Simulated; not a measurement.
# V8N8, PBE: a self-consistent calculation at fixed positions

Program: an electronic-structure code (development build), plane waves with its own PAW datasets. The cell is a slab in vacuum. It was generated, and needn't be a real material.

## Input

Lengths are in Å, energies in eV and positions fractional. Keys for the starting density, mixing and convergence are left out.

```yaml
crystal:
  lattice:
    - [5.466449, 0.0, 0.0]
    - [-2.572836, 7.322227, 0.0]
    - [0.0, 0.0, 13.343412]
  atoms:
    - { symbol: V, position: [0.81422, 0.079311, 0.198696] }
    - { symbol: V, position: [0.955647, 0.369117, 0.066672] }
    - { symbol: V, position: [0.437091, 0.868254, 0.069123] }
    - { symbol: V, position: [0.816802, 0.581069, 0.189193] }
    - { symbol: V, position: [0.33705, 0.093099, 0.187147] }
    - { symbol: V, position: [0.343882, 0.568869, 0.189893] }
    - { symbol: V, position: [0.939957, 0.850053, 0.065957] }
    - { symbol: V, position: [0.43768, 0.36502, 0.072533] }
    - { symbol: "N", position: [0.179424, 0.811485, 0.174494] }
    - { symbol: "N", position: [0.476919, 0.375167, 0.215962] }
    - { symbol: "N", position: [0.100869, 0.155976, 0.087414] }
    - { symbol: "N", position: [0.300189, 0.570622, 0.040217] }
    - { symbol: "N", position: [0.971134, 0.363354, 0.215458] }
    - { symbol: "N", position: [0.802243, 0.575411, 0.04196] }
    - { symbol: "N", position: [0.596358, 0.154406, 0.083502] }
    - { symbol: "N", position: [0.668891, 0.783245, 0.170375] }
kpoints:
  mp_grid: { grid: [4, 3, 1], shift: [0.5, 0.5, 0.0] }
magnetization:
  spin_polarized: false
scf:
  occupations: { method: fermi_dirac }
  lower_state_search: "off"
hamiltonian:
  pseudopotentials: { kind: paw }
  xc: pbe
basis:
  ecutwfc: 420
```

## Result

- Free energy: -26374.2852 eV per cell, -1648.3928 eV per atom (its zero depends on the PAW datasets)
- Energy extrapolated to zero smearing: -26374.0454 eV per cell
- Valence electrons: 144
- k-points at the start of the run: 6
- Spin: not polarised

Electrons near each atom are the smooth valence density's integral over a sphere (radii in Å: V 1.40, N 1.02). The spheres may overlap, only waves up to 11 Å⁻¹ are summed, and the values aren't ionic charges.

| Atom | Electrons |
|---|---|
| V 1 | 12.36 |
| V 2 | 12.82 |
| V 3 | 12.62 |
| V 4 | 12.88 |
| V 5 | 12.84 |
| V 6 | 12.97 |
| V 7 | 12.62 |
| V 8 | 13.09 |
| N 9 | 4.89 |
| N 10 | 4.94 |
| N 11 | 4.89 |
| N 12 | 4.81 |
| N 13 | 4.77 |
| N 14 | 4.83 |
| N 15 | 4.92 |
| N 16 | 4.96 |

Long-wave Fourier components of the smooth valence density, as its integral over the cell times exp(-iG·r), in electrons:

| h k l | d, Å | Re | Im |
|---|---|---|---|
| 0 0 1 | 13.343 | 88.8 | -94.1 |
| 0 1 0 | 7.322 | -8.82 | -2.32 |
| 0 0 2 | 6.672 | -5.25 | -91.4 |
| 0 1 1 | 6.419 | -8.29 | 4.98 |
| 0 1 -1 | 6.419 | -2.06 | -3.81 |
| 1 0 0 | 5.157 | -2.91 | 0.10 |
| 1 -1 0 | 5.084 | 2.33 | -0.89 |
| 0 1 2 | 4.932 | -1.36 | 4.89 |
| 0 1 -2 | 4.932 | -0.27 | 1.47 |
| 1 0 1 | 4.811 | -0.14 | 1.96 |
| 1 0 -1 | 4.811 | -1.82 | -4.32 |
| 1 -1 1 | 4.751 | 0.44 | -3.60 |
| 1 -1 -1 | 4.751 | 1.21 | 1.09 |
| 0 0 3 | 4.448 | -33.9 | -28.4 |

This state isn't known to be the ground state.
